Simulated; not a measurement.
# CaSb2O6, PBE with spin-orbit coupling: a self-consistent calculation at fixed positions

Program: an electronic-structure code (development build), plane waves with its own PAW datasets. The cell matches entry 2009656 of the Crystallography Open Database, at 1.032 times its volume per atom.

## Input

Lengths are in Å, energies in eV and positions fractional. Keys for the starting density, mixing and convergence are left out.

```yaml
crystal:
  lattice:
    - [5.295473, 0.0, 0.0]
    - [-2.647736, 4.586018, 0.0]
    - [0.0, 0.0, 5.074782]
  atoms:
    - { symbol: Ca, position: [0.0, 0.0, 0.0] }
    - { symbol: Sb, position: [0.33333, 0.66667, 0.5] }
    - { symbol: Sb, position: [0.66667, 0.33333, 0.5] }
    - { symbol: O, position: [0.373, 0.0, 0.2899] }
    - { symbol: O, position: [0.0, 0.373, 0.2899] }
    - { symbol: O, position: [0.627, 0.627, 0.2899] }
    - { symbol: O, position: [0.0, 0.627, 0.7101] }
    - { symbol: O, position: [0.627, 0.0, 0.7101] }
    - { symbol: O, position: [0.373, 0.373, 0.7101] }
kpoints:
  mp_grid: { grid: [4, 4, 4], shift: [0.0, 0.0, 0.0] }
magnetization:
  noncollinear: true
  spin_orbit: true
scf:
  occupations: { method: fermi_dirac }
hamiltonian:
  pseudopotentials: { kind: paw_fr }
  xc: pbe
basis:
  ecutwfc: 420
```

## Result

- Free energy: -18196.8503 eV per cell, -2021.8723 eV per atom (its zero depends on the PAW datasets)
- Energy extrapolated to zero smearing: -18196.8503 eV per cell
- Valence electrons: 76
- k-points at the start of the run: 13
- Spin: spinor wavefunctions, with every site's spin moment under 0.01 μB

Electrons near each atom are the smooth valence density's integral over a sphere (radii in Å: Ca 1.40, Sb 1.40, O 0.95). The spheres may overlap, only waves up to 11 Å⁻¹ are summed, and the values aren't ionic charges.

| Atom | Electrons |
|---|---|
| Ca 1 | 8.36 |
| Sb 2 | 14.05 |
| Sb 3 | 14.05 |
| O 4 | 5.78 |
| O 5 | 5.78 |
| O 6 | 5.78 |
| O 7 | 5.78 |
| O 8 | 5.78 |
| O 9 | 5.78 |

Long-wave Fourier components of the smooth valence density, as its integral over the cell times exp(-iG·r), in electrons:

| h k l | d, Å | Re | Im |
|---|---|---|---|
| 0 0 1 | 5.075 | -24.1 | 0.00 |
| 0 1 0 | 4.586 | -8.18 | 0.00 |
| 1 0 0 | 4.586 | -8.18 | 0.00 |
| 1 -1 0 | 4.586 | -8.18 | 0.00 |
| 0 1 1 | 3.402 | 16.6 | 0.00 |
| 0 1 -1 | 3.402 | 16.6 | 0.00 |
| 1 0 1 | 3.402 | 16.6 | 0.00 |
| 1 0 -1 | 3.402 | 16.6 | 0.00 |
| 1 -1 1 | 3.402 | 16.6 | 0.00 |
| 1 -1 -1 | 3.402 | 16.6 | 0.00 |
| 1 1 0 | 2.648 | 8.98 | 0.00 |
| 1 -2 0 | 2.648 | 8.98 | 0.00 |
| 2 -1 0 | 2.648 | 8.98 | 0.00 |
| 0 0 2 | 2.537 | -0.68 | 0.00 |

This state isn't known to be the ground state.
